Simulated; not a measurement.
# Al2LuSi2, r2SCAN with spin-orbit coupling: a self-consistent calculation at fixed positions

Program: an electronic-structure code (development build), plane waves with its own PAW datasets. The cell is a known structure type with other elements put in, at an estimated volume. It was generated, and needn't be a real material.

## Input

Lengths are in Å, energies in eV and positions fractional. Keys for the starting density, mixing and convergence are left out.

```yaml
crystal:
  lattice:
    - [4.111273, 0.0, 0.0]
    - [-2.055637, 3.560472, 0.0]
    - [0.0, 0.0, 6.537518]
  atoms:
    - { symbol: Al, position: [0.3333, 0.6667, 0.6415] }
    - { symbol: Al, position: [0.6667, 0.3333, 0.3585] }
    - { symbol: Lu, position: [0.0, 0.0, 0.0] }
    - { symbol: Si, position: [0.3333, 0.6667, 0.25137] }
    - { symbol: Si, position: [0.6667, 0.3333, 0.74863] }
kpoints:
  mp_grid: { grid: [5, 5, 3], shift: [0.0, 0.0, 0.5] }
magnetization:
  noncollinear: true
  spin_orbit: true
scf:
  occupations: { method: fermi_dirac }
hamiltonian:
  pseudopotentials: { kind: paw_fr }
  xc: r2scan
basis:
  ecutwfc: 500
```

## Result

- Free energy: -17078.9703 eV per cell, -3415.7941 eV per atom (its zero depends on the PAW datasets)
- Energy extrapolated to zero smearing: -17078.9454 eV per cell
- Valence electrons: 39
- k-points at the start of the run: 24
- Spin: spinor wavefunctions, with every site's spin moment under 0.01 μB

Electrons near each atom are the smooth valence density's integral over a sphere (radii in Å: Al 1.40, Lu 1.40, Si 1.40). The spheres may overlap, only waves up to 11 Å⁻¹ are summed, and the values aren't ionic charges.

| Atom | Electrons |
|---|---|
| Al 1 | 2.22 |
| Al 2 | 2.22 |
| Lu 3 | 22.89 |
| Si 4 | 3.61 |
| Si 5 | 3.61 |

Long-wave Fourier components of the smooth valence density, as its integral over the cell times exp(-iG·r), in electrons:

| h k l | d, Å | Re | Im |
|---|---|---|---|
| 0 0 1 | 6.537 | 19.9 | 0.00 |
| 0 1 0 | 3.561 | 16.2 | 0.00 |
| 1 0 0 | 3.561 | 16.2 | 0.00 |
| 1 -1 0 | 3.561 | 16.2 | 0.00 |
| 0 0 2 | 3.269 | 14.8 | 0.00 |
| 0 1 1 | 3.127 | 19.3 | 0.00 |
| 0 1 -1 | 3.127 | 16.5 | 0.00 |
| 1 0 1 | 3.127 | 16.5 | 0.00 |
| 1 0 -1 | 3.127 | 19.3 | 0.00 |
| 1 -1 1 | 3.127 | 19.3 | 0.00 |
| 1 -1 -1 | 3.127 | 16.5 | 0.00 |
| 0 1 2 | 2.408 | 15.3 | 0.00 |
| 0 1 -2 | 2.408 | 15.2 | 0.00 |
| 1 0 2 | 2.408 | 15.2 | 0.00 |

This state isn't known to be the ground state.
